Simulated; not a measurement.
# EuReO6Ba2, PBE: a self-consistent calculation at fixed positions

Program: an electronic-structure code (development build), plane waves with its own PAW datasets. The cell is strained, with displaced atoms. It was generated, and needn't be a real material.

## Input

Lengths are in Å, energies in eV and positions fractional. Keys for the starting density, mixing and convergence are left out.

```yaml
crystal:
  lattice:
    - [-0.012318, 4.156317, 4.187091]
    - [4.253917, 0.023131, 4.151643]
    - [4.323392, 4.190343, -0.046344]
  atoms:
    - { symbol: Eu, position: [0.482168, 0.494551, 0.545011] }
    - { symbol: Re, position: [0.012602, 0.989654, 0.989287] }
    - { symbol: O, position: [0.78854, 0.231957, 0.229031] }
    - { symbol: O, position: [0.194856, 0.760798, 0.253894] }
    - { symbol: O, position: [0.212311, 0.809569, 0.709762] }
    - { symbol: O, position: [0.708097, 0.243498, 0.806496] }
    - { symbol: O, position: [0.188128, 0.268622, 0.788796] }
    - { symbol: O, position: [0.760116, 0.764768, 0.253445] }
    - { symbol: Ba, position: [0.2779, 0.222504, 0.265642] }
    - { symbol: Ba, position: [0.712216, 0.755803, 0.741153] }
kpoints:
  mp_grid: { grid: [4, 4, 4], shift: [0.5, 0.0, 0.5] }
magnetization:
  spin_polarized: false
scf:
  occupations: { method: fermi_dirac }
  lower_state_search: "off"
hamiltonian:
  pseudopotentials: { kind: paw }
  xc: pbe
basis:
  ecutwfc: 420
```

## Result

- Free energy: -34941.0604 eV per cell, -3494.1060 eV per atom (its zero depends on the PAW datasets)
- Energy extrapolated to zero smearing: -34940.6658 eV per cell
- Valence electrons: 88
- k-points at the start of the run: 32
- Spin: not polarised

Electrons near each atom are the smooth valence density's integral over a sphere (radii in Å: Eu 1.40, Re 1.40, O 0.95, Ba 1.40). The spheres may overlap, only waves up to 11 Å⁻¹ are summed, and the values aren't ionic charges.

| Atom | Electrons |
|---|---|
| Eu 1 | 15.23 |
| Re 2 | 14.25 |
| O 3 | 5.62 |
| O 4 | 5.71 |
| O 5 | 5.74 |
| O 6 | 5.74 |
| O 7 | 5.72 |
| O 8 | 5.68 |
| Ba 9 | 7.40 |
| Ba 10 | 7.38 |

Long-wave Fourier components of the smooth valence density, as the integral over the cell of the density times exp(-iG·r), in electrons:

| h k l | d, Å | Re | Im |
|---|---|---|---|
| 0 0 1 | 4.924 | 0.07 | 3.74 |
| 1 0 0 | 4.872 | 1.13 | -1.84 |
| 1 1 1 | 4.854 | 2.72 | 2.61 |
| 0 1 0 | 4.819 | 2.59 | -0.02 |
| 0 1 1 | 4.294 | 21.5 | -7.45 |
| 1 1 0 | 4.192 | 22.0 | 1.57 |
| 1 0 1 | 4.162 | 22.2 | -1.28 |
| 1 0 -1 | 3.029 | 14.8 | 6.47 |
| 1 1 2 | 3.009 | 15.1 | -5.96 |
| 1 2 1 | 2.971 | 15.3 | 3.97 |
| 1 -1 0 | 2.968 | 15.8 | -2.17 |
| 0 1 -1 | 2.957 | 14.1 | -0.97 |
| 2 1 1 | 2.950 | 15.5 | -3.54 |
| 0 1 2 | 2.600 | 2.58 | 3.95 |

This state isn't known to be the ground state. Spin polarisation was switched off, and a magnetic state may lie much lower.
